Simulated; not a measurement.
# Li2Er2O4, a composed functional: a self-consistent calculation at fixed positions

Program: an electronic-structure code (development build), plane waves with its own PAW datasets. The cell is disordered. It was generated, and needn't be a real material.

## Input

Lengths are in Å, energies in eV and positions fractional. Keys for the starting density, mixing and convergence are left out.

```yaml
crystal:
  lattice:
    - [4.175209, -0.722311, -0.424658]
    - [0.139759, 4.802981, 0.073531]
    - [-0.134752, -0.069751, 5.163015]
  atoms:
    - { symbol: Li, position: [0.941465, 0.954886, 0.225012] }
    - { symbol: Li, position: [0.360203, 0.994386, 0.586232] }
    - { symbol: Er, position: [0.921284, 0.373203, 0.618123] }
    - { symbol: Er, position: [0.471182, 0.283145, 0.061908] }
    - { symbol: O, position: [0.296086, 0.744878, 0.134873] }
    - { symbol: O, position: [0.447112, 0.593063, 0.551098] }
    - { symbol: O, position: [0.794516, 0.855955, 0.577808] }
    - { symbol: O, position: [0.019646, 0.477468, 0.178518] }
kpoints:
  mp_grid: { grid: [4, 4, 4], shift: [0.0, 0.0, 0.5] }
magnetization:
  spin_polarized: false
scf:
  occupations: { method: fermi_dirac }
  lower_state_search: standard
hamiltonian:
  pseudopotentials: { kind: paw }
  xc: { exchange: r2scan, correlation: pbesol }
basis:
  ecutwfc: 500
```

## Result

- Free energy: -26904.6657 eV per cell, -3363.0832 eV per atom (its zero depends on the PAW datasets)
- Energy extrapolated to zero smearing: -26904.3192 eV per cell
- Valence electrons: 74
- k-points at the start of the run: 32
- Spin: not polarised

Electrons near each atom are the smooth valence density's integral over a sphere (radii in Å: Li 1.40, Er 1.40, O 0.95). The spheres may overlap, only waves up to 11 Å⁻¹ are summed, and the values aren't ionic charges.

| Atom | Electrons |
|---|---|
| Li 1 | 3.07 |
| Li 2 | 3.06 |
| Er 3 | 20.07 |
| Er 4 | 20.06 |
| O 5 | 5.56 |
| O 6 | 5.56 |
| O 7 | 5.58 |
| O 8 | 5.62 |

Long-wave Fourier components of the smooth valence density, as its integral over the cell times exp(-iG·r), in electrons:

| h k l | d, Å | Re | Im |
|---|---|---|---|
| 0 0 1 | 5.125 | -2.38 | -0.29 |
| 0 1 0 | 4.756 | -18.5 | -17.9 |
| 1 0 0 | 4.182 | -0.97 | 1.86 |
| 0 1 -1 | 3.516 | 0.10 | -6.42 |
| 0 1 1 | 3.457 | 5.35 | -11.5 |
| 1 0 -1 | 3.457 | -8.71 | -21.5 |
| 1 -1 0 | 3.391 | -10.0 | -2.70 |
| 1 0 1 | 3.060 | -27.3 | -3.72 |
| 1 -1 -1 | 2.951 | 12.6 | -13.8 |
| 1 1 0 | 2.938 | -1.48 | 1.47 |
| 1 -1 1 | 2.719 | -1.10 | -20.7 |
| 1 1 -1 | 2.664 | -9.95 | 23.9 |
| 0 0 2 | 2.563 | 12.0 | -36.8 |
| 1 1 1 | 2.448 | 15.5 | 15.7 |

This state isn't known to be the ground state.
